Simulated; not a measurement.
# AgLa, a composed functional: a self-consistent calculation at fixed positions

Program: an electronic-structure code (development build), plane waves with its own PAW datasets. The cell is a known structure type with other elements put in, then strained and with its atoms displaced. It was generated, and needn't be a real material.

## Input

Lengths are in Å, energies in eV and positions fractional. Keys for the starting density, mixing and convergence are left out.

```yaml
crystal:
  lattice:
    - [3.66374, -0.020861, 0.014589]
    - [-0.020861, 3.525794, -0.020474]
    - [0.014589, -0.020474, 3.611727]
  atoms:
    - { symbol: Ag, position: [0.00166, 0.981435, 0.984338] }
    - { symbol: La, position: [0.507096, 0.493187, 0.501527] }
kpoints:
  mp_grid: { grid: [3, 3, 3], shift: [0, 0, 0] }
magnetization:
  spin_polarized: false
scf:
  occupations: { method: gaussian, width: 0.0436 }
hamiltonian:
  pseudopotentials: { kind: paw }
  xc:
    exchange: pbe
    correlation: pbe
    exx: { coeff: 0.164, omega: 0.116 }
basis:
  ecutwfc: 420
```

## Result

The hybrid ran on the mesh above. Its free energy and density were then corrected to a 5×5×5 mesh, by adding the change that a PBE run showed between the two meshes.

- Free energy: -13845.8261 eV per cell, -6922.9131 eV per atom (its zero depends on the PAW datasets)
- Valence electrons: 30
- k-points at the start of the run: 14
- Spin: not polarised

Electrons near each atom are the smooth valence density's integral over a sphere (radii in Å: Ag 1.40, La 1.40). The spheres may overlap, only waves up to 11 Å⁻¹ are summed, and the values aren't ionic charges.

| Atom | Electrons |
|---|---|
| Ag 1 | 18.27 |
| La 2 | 8.30 |

Long-wave Fourier components of the smooth valence density, as its integral over the cell times exp(-iG·r), in electrons:

| h k l | d, Å | Re | Im |
|---|---|---|---|
| 1 0 0 | 3.663 | 9.01 | 0.09 |
| 0 0 1 | 3.611 | 8.94 | 1.46 |
| 0 1 0 | 3.525 | 8.90 | 1.42 |
| 1 0 1 | 2.582 | 14.0 | 0.82 |
| 1 0 -1 | 2.562 | 13.9 | -1.30 |
| 1 -1 0 | 2.555 | 13.8 | -1.65 |
| 0 1 -1 | 2.537 | 13.8 | 0.35 |
| 1 1 0 | 2.526 | 13.6 | 1.15 |
| 0 1 1 | 2.509 | 13.3 | 2.41 |
| 1 -1 1 | 2.099 | 7.07 | -0.08 |
| 1 1 -1 | 2.072 | 6.99 | 0.05 |
| 1 -1 -1 | 2.072 | 6.77 | -1.81 |
| 1 1 1 | 2.067 | 6.79 | 1.78 |
| 2 0 0 | 1.832 | 8.16 | -0.23 |

This state isn't known to be the ground state.
